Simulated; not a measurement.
# Si2Al3Dy2, PBE +U: a self-consistent calculation at fixed positions

Program: an electronic-structure code (development build), plane waves with its own PAW datasets. The cell matches entry 1535329 of the Crystallography Open Database, at 0.984 times its volume per atom.

## Input

Lengths are in Å, energies in eV and positions fractional. Keys for the starting density, mixing and convergence are left out.

```yaml
crystal:
  lattice:
    - [5.03408975, 2.0006961, 0.0]
    - [5.03408975, -2.0006961, 0.0]
    - [1.24279775, 0.0, -6.41994142]
  atoms:
    - { symbol: Si, position: [0.0933, 0.0933, 0.3604] }
    - { symbol: Si, position: [0.9067, 0.9067, 0.6396] }
    - { symbol: Al, position: [0.3055, 0.3055, 0.8658] }
    - { symbol: Al, position: [0.6945, 0.6945, 0.1342] }
    - { symbol: Dy, position: [0.61961, 0.61961, 0.67754], spin: 5.0 }
    - { symbol: Dy, position: [0.38039, 0.38039, 0.32246], spin: -5.0 }
    - { symbol: Al, position: [0.0, 0.0, 0.0] }
kpoints:
  mp_grid: { grid: [5, 5, 3], shift: [0.0, 0.0, 0.0] }
magnetization:
  spin_polarized: true
scf:
  occupations: { method: fermi_dirac, width: 0.0117 }
hamiltonian:
  pseudopotentials: { kind: paw }
  xc: pbe
  hubbard:
    projectors: all-electron-ortho-atomic
    sites: [{ species: Dy, l: f, u_eff: 2.24 }]
basis:
  ecutwfc: 420
```

## Result

- Free energy: -24097.6480 eV per cell, -3442.5211 eV per atom (its zero depends on the PAW datasets)
- Energy extrapolated to zero smearing: -24097.6471 eV per cell
- Valence electrons: 57
- k-points at the start of the run: 38 (the crystal's symmetry wasn't imposed)
- Spin: collinear
- Total spin moment of the cell: about 0.0 μB

Electrons near each atom are the smooth valence density's integral over a sphere (radii in Å: Si 1.40, Al 1.40, Dy 1.40). The spheres may overlap, only waves up to 11 Å⁻¹ are summed, and the values aren't ionic charges. The spin moments are the program's own, from other spheres that don't overlap.

| Atom | Electrons | Spin moment, μB |
|---|---|---|
| Si 1 | 3.59 | 0.00 |
| Si 2 | 3.59 | 0.00 |
| Al 3 | 2.16 | 0.00 |
| Al 4 | 2.16 | 0.00 |
| Dy 5 | 17.91 | 4.96 |
| Dy 6 | 17.91 | -4.96 |
| Al 7 | 2.11 | 0.00 |

Long-wave Fourier components of the smooth valence density, as its integral over the cell times exp(-iG·r), in electrons:

| h k l | d, Å | Re | Im |
|---|---|---|---|
| 0 0 1 | 6.420 | -14.5 | 0.00 |
| 1 1 0 | 4.942 | 3.28 | 0.00 |
| 1 1 1 | 4.335 | 21.3 | 0.00 |
| 0 1 0 | 3.709 | -17.7 | 0.00 |
| 1 0 0 | 3.709 | -17.7 | 0.00 |
| 1 1 -1 | 3.599 | -23.7 | 0.00 |
| 0 1 1 | 3.316 | -9.13 | 0.00 |
| 1 0 1 | 3.316 | -9.14 | 0.00 |
| 0 0 2 | 3.210 | -16.1 | 0.00 |
| 0 1 -1 | 3.117 | 23.2 | 0.00 |
| 1 0 -1 | 3.117 | 23.2 | 0.00 |
| 1 1 2 | 2.961 | -18.8 | 0.00 |
| 1 2 0 | 2.543 | 13.9 | 0.00 |
| 2 1 0 | 2.543 | 14.0 | 0.00 |

This state isn't known to be the ground state. An open f shell has many self-consistent states, and a run often ends in a higher one.
